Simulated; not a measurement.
# Ho2Si4Pt4, r2SCAN +U: a self-consistent calculation at fixed positions

Program: an electronic-structure code (development build), plane waves with its own PAW datasets. The cell is strained, with displaced atoms. It was generated, and needn't be a real material.

## Input

Lengths are in Å, energies in eV and positions fractional. Keys for the starting density, mixing and convergence are left out.

```yaml
crystal:
  lattice:
    - [-1.870677, 6.111409, 5.030202]
    - [4.110494, 0.091931, 0.039378]
    - [2.05454, 2.232695, -5.200129]
  atoms:
    - { symbol: Ho, position: [0.0139, 0.912107, 0.993402] }
    - { symbol: Ho, position: [0.494173, 0.026189, 0.479299] }
    - { symbol: Si, position: [0.146662, 0.376034, 0.416579] }
    - { symbol: Si, position: [0.694507, 0.343826, 0.936917] }
    - { symbol: Si, position: [0.288436, 0.631337, 0.024163] }
    - { symbol: Si, position: [0.809247, 0.632074, 0.566985] }
    - { symbol: Pt, position: [0.372319, 0.233783, 0.914409] }
    - { symbol: Pt, position: [0.869867, 0.256284, 0.393239] }
    - { symbol: Pt, position: [0.119641, 0.782431, 0.574472] }
    - { symbol: Pt, position: [0.615014, 0.699809, 0.153353] }
kpoints:
  mp_grid: { grid: [3, 5, 4], shift: [0.0, 0.5, 0.0] }
magnetization:
  spin_polarized: false
scf:
  occupations: { method: cold, width: 0.0311 }
hamiltonian:
  pseudopotentials: { kind: paw }
  xc: r2scan
  hubbard:
    projectors: all-electron-ortho-atomic
    sites: [{ species: Ho, l: f, u_eff: 3.07 }]
basis:
  ecutwfc: 500
```

## Result

- Free energy: -75365.3751 eV per cell, -7536.5375 eV per atom (its zero depends on the PAW datasets)
- Energy extrapolated to zero smearing: -75365.3746 eV per cell
- Valence electrons: 130
- k-points at the start of the run: 31
- Spin: not polarised

Electrons near each atom are the smooth valence density's integral over a sphere (radii in Å: Ho 1.40, Si 1.40, Pt 1.40). The spheres may overlap, only waves up to 11 Å⁻¹ are summed, and the values aren't ionic charges.

| Atom | Electrons |
|---|---|
| Ho 1 | 18.93 |
| Ho 2 | 18.80 |
| Si 3 | 4.24 |
| Si 4 | 3.47 |
| Si 5 | 3.99 |
| Si 6 | 3.88 |
| Pt 7 | 17.30 |
| Pt 8 | 17.48 |
| Pt 9 | 17.42 |
| Pt 10 | 17.23 |

Eigenvalues of the Hubbard occupation matrices (for one spin):

- Ho 1 4f: 0.02 0.20 0.99 1.00 1.00 1.00 1.00
- Ho 2 4f: 0.01 0.23 1.00 1.00 1.00 1.00 1.00

Long-wave Fourier components of the smooth valence density, as its integral over the cell times exp(-iG·r), in electrons:

| h k l | d, Å | Re | Im |
|---|---|---|---|
| 1 0 0 | 7.624 | 0.71 | -2.24 |
| 0 0 1 | 5.422 | -3.20 | -8.55 |
| 1 0 -1 | 5.173 | -23.8 | -9.49 |
| 1 0 1 | 3.920 | 18.9 | 0.38 |
| 0 1 0 | 3.844 | 23.3 | 4.76 |
| 2 0 0 | 3.812 | 27.2 | -2.39 |
| 1 -1 -1 | 3.791 | 28.8 | -8.28 |
| 0 1 1 | 3.691 | -3.02 | 9.14 |
| 2 0 -1 | 3.648 | 2.97 | 4.11 |
| 1 -1 0 | 3.587 | -0.74 | -17.6 |
| 1 1 0 | 3.295 | 2.47 | 3.18 |
| 2 -1 -1 | 3.160 | -3.69 | -12.0 |
| 1 1 1 | 2.993 | -13.7 | 6.52 |
| 2 -1 0 | 2.861 | -15.3 | -6.12 |

This state isn't known to be the ground state.
